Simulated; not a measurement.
# Sn4Hf4, a composed functional: a self-consistent calculation at fixed positions

Program: an electronic-structure code (development build), plane waves with its own PAW datasets. The cell is strained, with displaced atoms. It was generated, and needn't be a real material.

## Input

Lengths are in Å, energies in eV and positions fractional. Keys for the starting density, mixing and convergence are left out.

```yaml
crystal:
  lattice:
    - [5.5958, -0.067269, 0.057084]
    - [-0.067269, 5.660182, -0.021935]
    - [0.057084, -0.021935, 5.591191]
  atoms:
    - { symbol: Sn, position: [0.874991, 0.816524, 0.879806] }
    - { symbol: Sn, position: [0.641084, 0.186404, 0.370595] }
    - { symbol: Sn, position: [0.322657, 0.626297, 0.118224] }
    - { symbol: Sn, position: [0.163718, 0.335489, 0.633848] }
    - { symbol: Hf, position: [0.132252, 0.16654, 0.117281] }
    - { symbol: Hf, position: [0.35286, 0.886879, 0.666587] }
    - { symbol: Hf, position: [0.622434, 0.337011, 0.848322] }
    - { symbol: Hf, position: [0.84126, 0.608321, 0.364726] }
kpoints:
  mp_grid: { grid: [2, 2, 2], shift: [0, 0, 0] }
magnetization:
  spin_polarized: false
scf:
  occupations: { method: cold, width: 0.1186 }
hamiltonian:
  pseudopotentials: { kind: paw }
  xc:
    exchange: hjs_pbesol
    correlation: pbesol
    exx: { coeff: 0.223, omega: 0.184 }
basis:
  ecutwfc: 420
```

## Result

The hybrid ran on the mesh above. Its free energy and density were then corrected to a 3×3×3 mesh, by adding the change that a PBEsol run showed between the two meshes.

- Free energy: -86393.9552 eV per cell, -10799.2444 eV per atom (its zero depends on the PAW datasets)
- Valence electrons: 160
- k-points at the start of the run: 8
- Spin: not polarised

Electrons near each atom are the smooth valence density's integral over a sphere (radii in Å: Sn 1.40, Hf 1.40). The spheres may overlap, only waves up to 11 Å⁻¹ are summed, and the values aren't ionic charges.

| Atom | Electrons |
|---|---|
| Sn 1 | 12.46 |
| Sn 2 | 12.57 |
| Sn 3 | 12.48 |
| Sn 4 | 12.52 |
| Hf 5 | 23.99 |
| Hf 6 | 23.94 |
| Hf 7 | 24.02 |
| Hf 8 | 23.96 |

Long-wave Fourier components of the smooth valence density, as its integral over the cell times exp(-iG·r), in electrons:

| h k l | d, Å | Re | Im |
|---|---|---|---|
| 0 1 0 | 5.659 | -5.80 | -11.8 |
| 1 0 0 | 5.594 | -0.63 | -3.22 |
| 0 0 1 | 5.590 | 4.94 | 6.21 |
| 1 -1 0 | 4.026 | -1.21 | -28.2 |
| 1 0 1 | 3.995 | 9.69 | -30.8 |
| 0 1 -1 | 3.992 | 3.94 | -24.7 |
| 0 1 1 | 3.962 | 1.38 | -3.37 |
| 1 1 0 | 3.932 | -3.90 | -19.4 |
| 1 0 -1 | 3.915 | -2.99 | 16.3 |
| 1 -1 1 | 3.298 | 32.8 | -8.46 |
| 1 -1 -1 | 3.237 | 18.2 | 22.1 |
| 1 1 1 | 3.230 | 21.6 | 20.1 |
| 1 1 -1 | 3.202 | 25.5 | -9.52 |
| 0 2 0 | 2.829 | -24.2 | -0.08 |

This state isn't known to be the ground state.
